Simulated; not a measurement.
# TlS2Ni2, PBE: a self-consistent calculation at fixed positions

Program: an electronic-structure code (development build), plane waves with its own PAW datasets. The cell is a known structure type with other elements put in, then strained and with its atoms displaced. It was generated, and needn't be a real material.

## Input

Lengths are in Å, energies in eV and positions fractional. Keys for the starting density, mixing and convergence are left out.

```yaml
crystal:
  lattice:
    - [0.015136, 3.783616, -0.008513]
    - [3.773362, 0.015136, 0.003842]
    - [1.88751, 1.914307, -6.622497]
  atoms:
    - { symbol: Tl, position: [0.999043, 0.971664, 0.992672] }
    - { symbol: S, position: [0.348945, 0.328137, 0.301223] }
    - { symbol: S, position: [0.646746, 0.645723, 0.71421] }
    - { symbol: Ni, position: [0.772063, 0.231819, 0.505957] }
    - { symbol: Ni, position: [0.258627, 0.756007, 0.491485] }
kpoints:
  mp_grid: { grid: [5, 5, 3], shift: [0.5, 0.0, 0.5] }
magnetization:
  spin_polarized: false
scf:
  occupations: { method: fermi_dirac }
  lower_state_search: "off"
hamiltonian:
  pseudopotentials: { kind: paw }
  xc: pbe
basis:
  ecutwfc: 420
```

## Result

- Free energy: -24929.1995 eV per cell, -4985.8399 eV per atom (its zero depends on the PAW datasets)
- Energy extrapolated to zero smearing: -24929.0974 eV per cell
- Valence electrons: 61
- k-points at the start of the run: 38
- Spin: not polarised

Electrons near each atom are the smooth valence density's integral over a sphere (radii in Å: Tl 1.40, S 1.32, Ni 1.38). The spheres may overlap, only waves up to 11 Å⁻¹ are summed, and the values aren't ionic charges.

| Atom | Electrons |
|---|---|
| Tl 1 | 11.16 |
| S 2 | 5.43 |
| S 3 | 5.35 |
| Ni 4 | 17.81 |
| Ni 5 | 17.82 |

Long-wave Fourier components of the smooth valence density, as its integral over the cell times exp(-iG·r), in electrons:

| h k l | d, Å | Re | Im |
|---|---|---|---|
| 0 0 1 | 6.620 | -25.2 | 0.37 |
| 1 0 1 | 3.642 | 1.44 | 0.80 |
| 1 0 0 | 3.634 | 5.42 | -0.12 |
| 0 1 0 | 3.631 | 6.65 | 1.25 |
| 0 1 1 | 3.627 | 2.58 | 1.61 |
| 0 0 2 | 3.310 | 30.7 | 1.67 |
| 1 0 2 | 2.879 | 14.5 | -0.01 |
| 0 1 -1 | 2.871 | 7.78 | 1.36 |
| 1 0 -1 | 2.866 | 11.1 | 0.01 |
| 0 1 2 | 2.865 | 10.2 | 1.65 |
| 1 1 1 | 2.683 | -15.5 | 2.88 |
| 1 -1 0 | 2.661 | -15.1 | 2.10 |
| 1 1 2 | 2.488 | 29.2 | 0.45 |
| 1 1 0 | 2.485 | 28.7 | -0.55 |

This state isn't known to be the ground state.
